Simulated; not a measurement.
# F6AuH2, r2SCAN: a self-consistent calculation at fixed positions

Program: an electronic-structure code (development build), plane waves with its own PAW datasets. The cell is a known structure type with other elements put in, at an estimated volume. It was generated, and needn't be a real material.

## Input

Lengths are in Å, energies in eV and positions fractional. Keys for the starting density, mixing and convergence are left out.

```yaml
crystal:
  lattice:
    - [4.855249, 0.0, 0.0]
    - [-1.020541, 4.771783, 0.0]
    - [-0.059366, -1.001681, 4.819358]
  atoms:
    - { symbol: F, position: [0.0836, 0.7671, 0.6794] }
    - { symbol: F, position: [0.9164, 0.2329, 0.3206] }
    - { symbol: F, position: [0.3057, 0.9531, 0.2026] }
    - { symbol: F, position: [0.6943, 0.0469, 0.7974] }
    - { symbol: Au, position: [0.0, 0.0, 0.0] }
    - { symbol: H, position: [0.5392, 0.4276, 0.5536] }
    - { symbol: H, position: [0.4608, 0.5724, 0.4464] }
    - { symbol: F, position: [0.2282, 0.3219, 0.9101] }
    - { symbol: F, position: [0.7718, 0.6781, 0.0899] }
kpoints:
  mp_grid: { grid: [4, 4, 4], shift: [0.5, 0.0, 0.5] }
magnetization:
  spin_polarized: false
scf:
  occupations: { method: cold, width: 0.0413 }
  lower_state_search: "off"
hamiltonian:
  pseudopotentials: { kind: paw }
  xc: r2scan
basis:
  ecutwfc: 500
```

## Result

- Free energy: -18041.2517 eV per cell, -2004.5835 eV per atom (its zero depends on the PAW datasets)
- Energy extrapolated to zero smearing: -18041.2531 eV per cell
- Valence electrons: 63
- k-points at the start of the run: 32
- Spin: not polarised

Electrons near each atom are the smooth valence density's integral over a sphere (radii in Å: F 0.96, Au 1.40, H 0.66). The spheres may overlap, only waves up to 11 Å⁻¹ are summed, and the values aren't ionic charges.

| Atom | Electrons |
|---|---|
| F 1 | 6.69 |
| F 2 | 6.69 |
| F 3 | 6.69 |
| F 4 | 6.69 |
| Au 5 | 19.21 |
| H 6 | 0.50 |
| H 7 | 0.50 |
| F 8 | 6.69 |
| F 9 | 6.69 |

Long-wave Fourier components of the smooth valence density, as its integral over the cell times exp(-iG·r), in electrons:

| h k l | d, Å | Re | Im |
|---|---|---|---|
| 0 0 1 | 4.819 | 22.5 | 0.00 |
| 1 0 0 | 4.741 | 21.7 | 0.00 |
| 0 1 0 | 4.672 | 21.3 | 0.00 |
| 0 1 -1 | 3.758 | 14.3 | 0.00 |
| 1 -1 0 | 3.757 | 12.2 | 0.00 |
| 1 0 -1 | 3.477 | 8.67 | 0.00 |
| 1 0 1 | 3.290 | 10.0 | 0.00 |
| 1 -1 1 | 3.152 | 16.1 | 0.00 |
| 0 1 1 | 3.058 | 9.54 | 0.00 |
| 1 1 0 | 3.018 | 7.87 | 0.00 |
| 1 -1 -1 | 2.805 | 19.3 | 0.00 |
| 1 1 -1 | 2.774 | 17.6 | 0.00 |
| 0 0 2 | 2.410 | 0.11 | 0.00 |
| 1 1 1 | 2.385 | -19.1 | 0.00 |

This state isn't known to be the ground state.
